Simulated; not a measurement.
# K4Se8Si2Tl3Y3Pd3, a composed functional: a self-consistent calculation at fixed positions

Program: an electronic-structure code (development build), plane waves with its own PAW datasets. The cell is a stack of two films. It was generated, and needn't be a real material.

## Input

Lengths are in Å, energies in eV and positions fractional. Keys for the starting density, mixing and convergence are left out.

```yaml
crystal:
  lattice:
    - [7.466756, 0.001089, 0.039115]
    - [-3.732297, 7.558857, -0.071494]
    - [0.062354, -0.083359, 12.161752]
  atoms:
    - { symbol: K, position: [0.316962, 0.467203, 0.552808] }
    - { symbol: K, position: [0.241137, 0.319708, 0.095067] }
    - { symbol: K, position: [0.017369, 0.862299, 0.46416] }
    - { symbol: K, position: [0.550979, 0.924716, 0.182583] }
    - { symbol: Se, position: [0.012603, 0.858603, 0.172471] }
    - { symbol: Se, position: [0.55369, 0.930878, 0.476032] }
    - { symbol: Se, position: [0.770924, 0.370084, 0.075492] }
    - { symbol: Se, position: [0.795194, 0.416299, 0.577698] }
    - { symbol: Se, position: [0.093896, 0.538083, 0.298359] }
    - { symbol: Se, position: [0.942241, 0.242654, 0.347239] }
    - { symbol: Se, position: [0.454923, 0.239872, 0.344196] }
    - { symbol: Se, position: [0.609199, 0.540185, 0.303151] }
    - { symbol: Si, position: [0.867964, 0.564711, 0.19162] }
    - { symbol: Si, position: [0.694168, 0.22284, 0.451069] }
    - { symbol: Tl, position: [0.281442, 0.489958, 0.792642] }
    - { symbol: Tl, position: [0.81841, 0.302731, 0.866873] }
    - { symbol: Tl, position: [0.002724, 0.670478, 0.720719] }
    - { symbol: "Y", position: [0.674889, 0.605662, 0.938769] }
    - { symbol: "Y", position: [0.458633, 0.921908, 0.821367] }
    - { symbol: "Y", position: [0.016146, 0.042595, 0.771528] }
    - { symbol: Pd, position: [0.409906, 0.230608, 0.891366], spin: 1.0 }
    - { symbol: Pd, position: [0.658487, 0.740759, 0.702203], spin: 1.0 }
    - { symbol: Pd, position: [0.095839, 0.605975, 0.935704], spin: 1.0 }
kpoints:
  mp_grid: { grid: [3, 3, 2], shift: [0.0, 0.0, 0.5] }
magnetization:
  spin_polarized: true
scf:
  occupations: { method: cold, width: 0.0675 }
hamiltonian:
  pseudopotentials: { kind: paw }
  xc: { exchange: r2scan, correlation: pbe }
basis:
  ecutwfc: 500
```

## Result

- Free energy: -118182.1055 eV per cell, -5138.3524 eV per atom (its zero depends on the PAW datasets)
- Energy extrapolated to zero smearing: -118182.1070 eV per cell
- Valence electrons: 298
- k-points at the start of the run: 9
- Spin: collinear

Electrons near each atom are the smooth valence density's integral over a sphere (radii in Å: K 1.40, Se 1.40, Si 1.40, Tl 1.40, Y 1.40, Pd 1.40). The spheres may overlap, only waves up to 11 Å⁻¹ are summed, and the values aren't ionic charges. The spin moments are the program's own, from other spheres that don't overlap.

| Atom | Electrons | Spin moment, μB |
|---|---|---|
| K 1 | 7.87 | 0.00 |
| K 2 | 7.85 | 0.00 |
| K 3 | 7.82 | 0.00 |
| K 4 | 7.80 | 0.01 |
| Se 5 | 15.08 | 0.00 |
| Se 6 | 15.08 | 0.00 |
| Se 7 | 15.44 | 0.00 |
| Se 8 | 15.30 | 0.00 |
| Se 9 | 15.24 | 0.00 |
| Se 10 | 15.27 | 0.00 |
| Se 11 | 15.19 | 0.00 |
| Se 12 | 15.18 | 0.00 |
| Si 13 | 4.21 | 0.00 |
| Si 14 | 4.10 | 0.00 |
| Tl 15 | 11.43 | 0.01 |
| Tl 16 | 11.45 | 0.00 |
| Tl 17 | 11.38 | 0.01 |
| Y 18 | 8.74 | 0.09 |
| Y 19 | 8.69 | 0.09 |
| Y 20 | 8.71 | 0.16 |
| Pd 21 | 17.29 | 0.01 |
| Pd 22 | 17.26 | 0.03 |
| Pd 23 | 17.32 | 0.00 |

Long-wave Fourier components of the smooth valence density, as its integral over the cell times exp(-iG·r), in electrons:

| h k l | d, Å | Re | Im |
|---|---|---|---|
| 0 0 1 | 12.160 | 5.94 | 4.30 |
| 0 1 0 | 7.559 | -51.8 | -7.25 |
| 1 0 0 | 6.696 | 6.47 | 26.0 |
| 1 -1 0 | 6.693 | -21.0 | -22.3 |
| 0 1 -1 | 6.460 | 6.38 | -3.32 |
| 0 1 1 | 6.381 | -34.1 | -7.37 |
| 0 0 2 | 6.080 | -27.9 | 44.8 |
| 1 -1 1 | 5.902 | -13.5 | -16.0 |
| 1 0 1 | 5.873 | 15.2 | -23.4 |
| 1 0 -1 | 5.857 | 8.18 | -6.87 |
| 1 -1 -1 | 5.826 | 6.92 | -24.6 |
| 0 1 -2 | 4.770 | -32.0 | -17.2 |
| 0 1 2 | 4.706 | 34.8 | -25.5 |
| 1 -1 2 | 4.535 | -32.0 | -22.8 |

This state isn't known to be the ground state.
